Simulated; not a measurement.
# K2NiO2, revPBE0: a self-consistent calculation at fixed positions

Program: an electronic-structure code (development build), plane waves with its own PAW datasets. The cell matches entry 1530497 of the Crystallography Open Database, at 0.979 times its volume per atom.

## Input

Lengths are in Å, energies in eV and positions fractional. Keys for the starting density, mixing and convergence are left out.

```yaml
crystal:
  lattice:
    - [0.0, 3.92426, 0.0]
    - [3.92426, 0.0, 0.0]
    - [1.96213, 1.96213, -6.372852]
  atoms:
    - { symbol: K, position: [0.6574, 0.6574, 0.6852] }
    - { symbol: K, position: [0.3426, 0.3426, 0.3148] }
    - { symbol: Ni, position: [0.0, 0.0, 0.0], spin: 2.0 }
    - { symbol: O, position: [0.8686, 0.8686, 0.2628] }
    - { symbol: O, position: [0.1314, 0.1314, 0.7372] }
kpoints:
  mp_grid: { grid: [5, 5, 3], shift: [0, 0, 0] }
magnetization:
  spin_polarized: true
scf:
  occupations: { method: fermi_dirac }
hamiltonian:
  pseudopotentials: { kind: paw }
  xc: revpbe0
basis:
  ecutwfc: 420
```

## Result

- Free energy: -10060.9651 eV per cell, -2012.1930 eV per atom (its zero depends on the PAW datasets)
- Energy extrapolated to zero smearing: -10060.9651 eV per cell
- Valence electrons: 48
- k-points at the start of the run: 24
- Spin: collinear
- Total spin moment of the cell: about 2.0 μB

Electrons near each atom are the smooth valence density's integral over a sphere (radii in Å: K 1.40, Ni 1.38, O 0.95). The spheres may overlap, only waves up to 11 Å⁻¹ are summed, and the values aren't ionic charges. The spin moments are the program's own, from other spheres that don't overlap.

| Atom | Electrons | Spin moment, μB |
|---|---|---|
| K 1 | 7.87 | 0.00 |
| K 2 | 7.87 | 0.00 |
| Ni 3 | 18.73 | 1.42 |
| O 4 | 5.73 | 0.25 |
| O 5 | 5.73 | 0.25 |

Long-wave Fourier components of the smooth valence density, as its integral over the cell times exp(-iG·r), in electrons:

| h k l | d, Å | Re | Im |
|---|---|---|---|
| 0 0 1 | 6.373 | 9.68 | 0.00 |
| 0 1 0 | 3.751 | 15.1 | 0.00 |
| 0 1 1 | 3.751 | 15.1 | 0.00 |
| 1 0 0 | 3.751 | 15.1 | 0.00 |
| 1 0 1 | 3.751 | 15.1 | 0.00 |
| 0 0 2 | 3.186 | -3.00 | 0.00 |
| 0 1 2 | 2.883 | 15.8 | 0.00 |
| 0 1 -1 | 2.883 | 15.8 | 0.00 |
| 1 0 2 | 2.883 | 15.8 | 0.00 |
| 1 0 -1 | 2.883 | 15.8 | 0.00 |
| 1 1 1 | 2.775 | 30.9 | 0.00 |
| 1 -1 0 | 2.775 | 30.9 | 0.00 |
| 1 1 0 | 2.544 | 8.18 | 0.00 |
| 1 1 2 | 2.544 | 8.18 | 0.00 |

This state isn't known to be the ground state.
